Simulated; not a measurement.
# Sr2O6NH3, PBE: a self-consistent calculation at fixed positions

Program: an electronic-structure code (development build), plane waves with its own PAW datasets. The cell is strained, with displaced atoms. It was generated, and needn't be a real material.

## Input

Lengths are in Å, energies in eV and positions fractional. Keys for the starting density, mixing and convergence are left out.

```yaml
crystal:
  lattice:
    - [3.269158, 5.73527, 0.013236]
    - [-3.289197, 5.74684, 0.017119]
    - [-0.002092, 0.009444, 3.561587]
  atoms:
    - { symbol: Sr, position: [0.657, 0.669617, 0.006961] }
    - { symbol: Sr, position: [0.343017, 0.335153, 0.031759] }
    - { symbol: O, position: [0.989891, 0.190475, 0.996079] }
    - { symbol: O, position: [0.186869, 0.826231, 0.980605] }
    - { symbol: O, position: [0.802687, 0.998607, 0.987189] }
    - { symbol: "N", position: [0.977827, 0.00949, 0.964626] }
    - { symbol: O, position: [0.44913, 0.006385, 0.487465] }
    - { symbol: O, position: [0.99791, 0.548955, 0.488021] }
    - { symbol: O, position: [0.540403, 0.461343, 0.523249] }
    - { symbol: H, position: [0.30183, 0.002785, 0.492405] }
    - { symbol: H, position: [0.0023, 0.691011, 0.47761] }
    - { symbol: H, position: [0.694326, 0.297349, 0.50457] }
kpoints:
  mp_grid: { grid: [3, 3, 5], shift: [0.0, 0.0, 0.0] }
magnetization:
  spin_polarized: false
scf:
  occupations: { method: cold, width: 0.0199 }
  lower_state_search: "off"
hamiltonian:
  pseudopotentials: { kind: paw }
  xc: pbe
basis:
  ecutwfc: 420
```

## Result

- Free energy: -10928.0190 eV per cell, -910.6682 eV per atom (its zero depends on the PAW datasets)
- Energy extrapolated to zero smearing: -10928.0190 eV per cell
- Valence electrons: 64
- k-points at the start of the run: 23
- Spin: not polarised

Electrons near each atom are the smooth valence density's integral over a sphere (radii in Å: Sr 1.40, O 0.95, N 1.02, H 0.66). The spheres may overlap, only waves up to 11 Å⁻¹ are summed, and the values aren't ionic charges.

| Atom | Electrons |
|---|---|
| Sr 1 | 8.06 |
| Sr 2 | 8.07 |
| O 3 | 6.00 |
| O 4 | 5.92 |
| O 5 | 6.11 |
| N 6 | 6.86 |
| O 7 | 5.82 |
| O 8 | 5.84 |
| O 9 | 5.77 |
| H 10 | 1.02 |
| H 11 | 1.10 |
| H 12 | 0.89 |

Long-wave Fourier components of the smooth valence density, as its integral over the cell times exp(-iG·r), in electrons:

| h k l | d, Å | Re | Im |
|---|---|---|---|
| 1 1 0 | 5.741 | 1.78 | 0.23 |
| 0 1 0 | 5.703 | 1.56 | -0.20 |
| 1 0 0 | 5.686 | 0.13 | 0.69 |
| 0 0 1 | 3.562 | 12.1 | 0.37 |
| 1 2 0 | 3.311 | 7.98 | -1.78 |
| 2 1 0 | 3.301 | 7.19 | 1.55 |
| 1 -1 0 | 3.279 | 7.54 | -1.02 |
| 1 1 1 | 3.034 | 11.0 | 3.24 |
| 0 1 1 | 3.026 | 9.77 | 0.89 |
| 1 0 1 | 3.021 | 8.45 | 2.10 |
| 1 1 -1 | 3.019 | 10.1 | -3.27 |
| 1 0 -1 | 3.016 | 10.2 | 0.13 |
| 0 1 -1 | 3.016 | 11.0 | -1.49 |
| 2 2 0 | 2.870 | 7.07 | -1.01 |

This state isn't known to be the ground state.
